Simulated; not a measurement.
# Cd2H4O4, HSE06: a self-consistent calculation at fixed positions

Program: an electronic-structure code (development build), plane waves with its own PAW datasets. The cell comes from a database entry, at a slightly scaled volume.

## Input

Lengths are in Å, energies in eV and positions fractional. Keys for the starting density, mixing and convergence are left out.

```yaml
crystal:
  lattice:
    - [-0.090864, 0.0, 3.424071]
    - [5.699407, 0.0, 0.0]
    - [2.804271, 5.143453, 1.712036]
  atoms:
    - { symbol: Cd, position: [0.84746, 0.84746, 0.30508] }
    - { symbol: Cd, position: [0.15254, 0.15254, 0.69492] }
    - { symbol: H, position: [0.162532, 0.675914, 0.67609] }
    - { symbol: H, position: [0.838622, 0.352004, 0.32391] }
    - { symbol: H, position: [0.832, 0.5, 0.0] }
    - { symbol: O, position: [0.489, 0.115, 0.0] }
    - { symbol: O, position: [0.2154, 0.5994, 0.5592] }
    - { symbol: O, position: [0.7746, 0.1586, 0.4408] }
    - { symbol: H, position: [0.25, 0.666, 0.0] }
    - { symbol: O, position: [0.942, 0.687, 0.0] }
kpoints:
  mp_grid: { grid: [4, 2, 2], shift: [0, 0, 0] }
magnetization:
  spin_polarized: false
scf:
  occupations: { method: fermi_dirac }
hamiltonian:
  pseudopotentials: { kind: paw }
  xc: hse06
basis:
  ecutwfc: 420
```

## Result

The hybrid ran on the mesh above. Its free energy and density were then corrected to a 6×4×4 mesh, by adding the change that a PBE run showed between the two meshes.

- Free energy: -18846.4057 eV per cell, -1884.6406 eV per atom (its zero depends on the PAW datasets)
- Valence electrons: 68
- k-points at the start of the run: 12
- Spin: not polarised

Electrons near each atom are the smooth valence density's integral over a sphere (radii in Å: Cd 1.40, H 0.66, O 0.95). The spheres may overlap, only waves up to 11 Å⁻¹ are summed, and the values aren't ionic charges.

| Atom | Electrons |
|---|---|
| Cd 1 | 18.68 |
| Cd 2 | 18.68 |
| H 3 | 1.05 |
| H 4 | 1.05 |
| H 5 | 0.71 |
| O 6 | 5.55 |
| O 7 | 5.86 |
| O 8 | 5.86 |
| H 9 | 0.82 |
| O 10 | 5.84 |

Long-wave Fourier components of the smooth valence density, as its integral over the cell times exp(-iG·r), in electrons:

| h k l | d, Å | Re | Im |
|---|---|---|---|
| 0 0 1 | 5.144 | -10.0 | 0.00 |
| 0 1 0 | 4.984 | 18.4 | 0.42 |
| 0 1 1 | 4.984 | 18.4 | 0.42 |
| 1 0 0 | 3.249 | 18.4 | 1.31 |
| 1 0 1 | 3.249 | 18.4 | 1.31 |
| 1 -1 0 | 2.970 | 15.0 | -2.01 |
| 0 1 2 | 2.938 | -20.2 | 4.74 |
| 0 1 -1 | 2.938 | -20.2 | 4.74 |
| 1 1 1 | 2.901 | 12.6 | -0.39 |
| 0 2 1 | 2.849 | 25.2 | 1.00 |
| 1 -1 1 | 2.572 | -5.69 | -12.0 |
| 1 -1 -1 | 2.572 | -5.69 | -12.0 |
| 0 0 2 | 2.572 | -4.35 | 0.00 |
| 1 1 0 | 2.527 | -8.22 | 10.4 |

This state isn't known to be the ground state.
